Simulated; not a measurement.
# Pt6Pr2P2, r2SCAN: a self-consistent calculation at fixed positions

Program: an electronic-structure code (development build), plane waves with its own PAW datasets. The cell is a known structure type with other elements put in, at an estimated volume. It was generated, and needn't be a real material.

## Input

Lengths are in Å, energies in eV and positions fractional. Keys for the starting density, mixing and convergence are left out.

```yaml
crystal:
  lattice:
    - [5.63918354, 0.0, 0.0]
    - [0.0, 5.63918354, 0.0]
    - [0.0, 0.0, 5.32145965]
  atoms:
    - { symbol: Pt, position: [0.0, 0.5, 0.1451], spin: 0.0 }
    - { symbol: Pt, position: [0.5, 0.0, 0.8549], spin: 0.0 }
    - { symbol: Pt, position: [0.25, 0.25, 0.5], spin: 0.0 }
    - { symbol: Pt, position: [0.25, 0.75, 0.5], spin: 0.0 }
    - { symbol: Pt, position: [0.75, 0.75, 0.5], spin: 0.0 }
    - { symbol: Pt, position: [0.75, 0.25, 0.5], spin: 0.0 }
    - { symbol: Pr, position: [0.0, 0.0, 0.0], spin: 2.0 }
    - { symbol: Pr, position: [0.5, 0.5, 0.0], spin: 2.0 }
    - { symbol: P, position: [0.0, 0.5, 0.7211], spin: 0.0 }
    - { symbol: P, position: [0.5, 0.0, 0.2789], spin: 0.0 }
kpoints:
  mp_grid: { grid: [3, 3, 4], shift: [0.5, 0.5, 0.0] }
magnetization:
  spin_polarized: true
scf:
  occupations: { method: fermi_dirac, width: 0.1493 }
hamiltonian:
  pseudopotentials: { kind: paw }
  xc: r2scan
basis:
  ecutwfc: 500
```

## Result

- Free energy: -90647.2742 eV per cell, -9064.7274 eV per atom (its zero depends on the PAW datasets)
- Energy extrapolated to zero smearing: -90647.0608 eV per cell
- Valence electrons: 144
- k-points at the start of the run: 19 (the crystal's symmetry wasn't imposed)
- Spin: collinear
- Total spin moment of the cell: about 4.2 μB

Electrons near each atom are the smooth valence density's integral over a sphere (radii in Å: Pt 1.40, Pr 1.40, P 1.39). The spheres may overlap, only waves up to 11 Å⁻¹ are summed, and the values aren't ionic charges. The spin moments are the program's own, from other spheres that don't overlap.

| Atom | Electrons | Spin moment, μB |
|---|---|---|
| Pt 1 | 17.40 | -0.05 |
| Pt 2 | 17.40 | -0.05 |
| Pt 3 | 17.33 | -0.02 |
| Pt 4 | 17.33 | -0.04 |
| Pt 5 | 17.33 | -0.02 |
| Pt 6 | 17.33 | -0.04 |
| Pr 7 | 10.50 | 2.07 |
| Pr 8 | 10.50 | 2.07 |
| P 9 | 5.67 | -0.02 |
| P 10 | 5.67 | -0.02 |

Long-wave Fourier components of the smooth valence density, as its integral over the cell times exp(-iG·r), in electrons:

| h k l | d, Å | Re | Im |
|---|---|---|---|
| 0 0 1 | 5.322 | -24.2 | 0.00 |
| 1 1 0 | 3.987 | -16.7 | 0.00 |
| 1 -1 0 | 3.987 | -16.7 | 0.00 |
| 0 1 1 | 3.870 | 0.00 | 15.6 |
| 0 1 -1 | 3.870 | 0.00 | -15.6 |
| 1 0 1 | 3.870 | 0.00 | -15.6 |
| 1 0 -1 | 3.870 | 0.00 | 15.6 |
| 1 1 1 | 3.191 | -1.43 | 0.00 |
| 1 1 -1 | 3.191 | -1.43 | 0.00 |
| 1 -1 1 | 3.191 | -1.43 | 0.00 |
| 1 -1 -1 | 3.191 | -1.43 | 0.00 |
| 0 2 0 | 2.820 | -7.24 | 0.00 |
| 2 0 0 | 2.820 | -7.24 | 0.00 |
| 0 0 2 | 2.661 | 40.6 | 0.00 |

This state isn't known to be the ground state. An open f shell has many self-consistent states, and a run often ends in a higher one.
